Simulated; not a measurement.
# Cr3B6, r2SCAN: a self-consistent calculation at fixed positions

Program: an electronic-structure code (development build), plane waves with its own PAW datasets. The cell is a known structure type with other elements put in, at an estimated volume. It was generated, and needn't be a real material.

## Input

Lengths are in Å, energies in eV and positions fractional. Keys for the starting density, mixing and convergence are left out.

```yaml
crystal:
  lattice:
    - [1.839027, 3.185284, 0.0]
    - [-1.839027, 3.185284, 0.0]
    - [0.0, 0.0, 5.282523]
  atoms:
    - { symbol: Cr, position: [0.5, 0.0, 0.8333] }
    - { symbol: Cr, position: [0.0, 0.5, 0.16663] }
    - { symbol: Cr, position: [0.5, 0.5, 0.49997] }
    - { symbol: B, position: [0.1667, 0.6666, 0.8333] }
    - { symbol: B, position: [0.3334, 0.8333, 0.16663] }
    - { symbol: B, position: [0.1667, 0.1667, 0.49997] }
    - { symbol: B, position: [0.8333, 0.3334, 0.8333] }
    - { symbol: B, position: [0.6666, 0.1667, 0.16663] }
    - { symbol: B, position: [0.8333, 0.8333, 0.49997] }
kpoints:
  mp_grid: { grid: [6, 6, 4], shift: [0.0, 0.0, 0.0] }
magnetization:
  spin_polarized: false
scf:
  occupations: { method: fermi_dirac, width: 0.0807 }
  lower_state_search: "off"
hamiltonian:
  pseudopotentials: { kind: paw }
  xc: r2scan
basis:
  ecutwfc: 500
```

## Result

- Free energy: -11083.6679 eV per cell, -1231.5187 eV per atom (its zero depends on the PAW datasets)
- Energy extrapolated to zero smearing: -11083.6169 eV per cell
- Valence electrons: 60
- k-points at the start of the run: 21
- Spin: not polarised

Electrons near each atom are the smooth valence density's integral over a sphere (radii in Å: Cr 1.40, B 1.15). The spheres may overlap, only waves up to 11 Å⁻¹ are summed, and the values aren't ionic charges.

| Atom | Electrons |
|---|---|
| Cr 1 | 15.23 |
| Cr 2 | 15.23 |
| Cr 3 | 15.23 |
| B 4 | 3.35 |
| B 5 | 3.35 |
| B 6 | 3.35 |
| B 7 | 3.35 |
| B 8 | 3.35 |
| B 9 | 3.35 |

Long-wave Fourier components of the smooth valence density, as its integral over the cell times exp(-iG·r), in electrons:

| h k l | d, Å | Re | Im |
|---|---|---|---|
| 0 1 0 | 3.185 | -8.36 | 0.00 |
| 1 0 0 | 3.185 | -8.36 | 0.00 |
| 1 1 0 | 3.185 | -8.36 | 0.00 |
| 0 1 1 | 2.728 | 7.67 | 13.3 |
| 0 1 -1 | 2.728 | 7.67 | -13.3 |
| 1 0 1 | 2.728 | 7.67 | -13.3 |
| 1 0 -1 | 2.728 | 7.67 | 13.3 |
| 1 1 1 | 2.728 | -15.3 | 0.00 |
| 1 1 -1 | 2.728 | -15.3 | 0.00 |
| 0 1 2 | 2.033 | -6.14 | 10.6 |
| 0 1 -2 | 2.033 | -6.14 | -10.6 |
| 1 0 2 | 2.033 | -6.13 | -10.6 |
| 1 0 -2 | 2.033 | -6.13 | 10.6 |
| 1 1 2 | 2.033 | 12.3 | 0.01 |

This state isn't known to be the ground state.
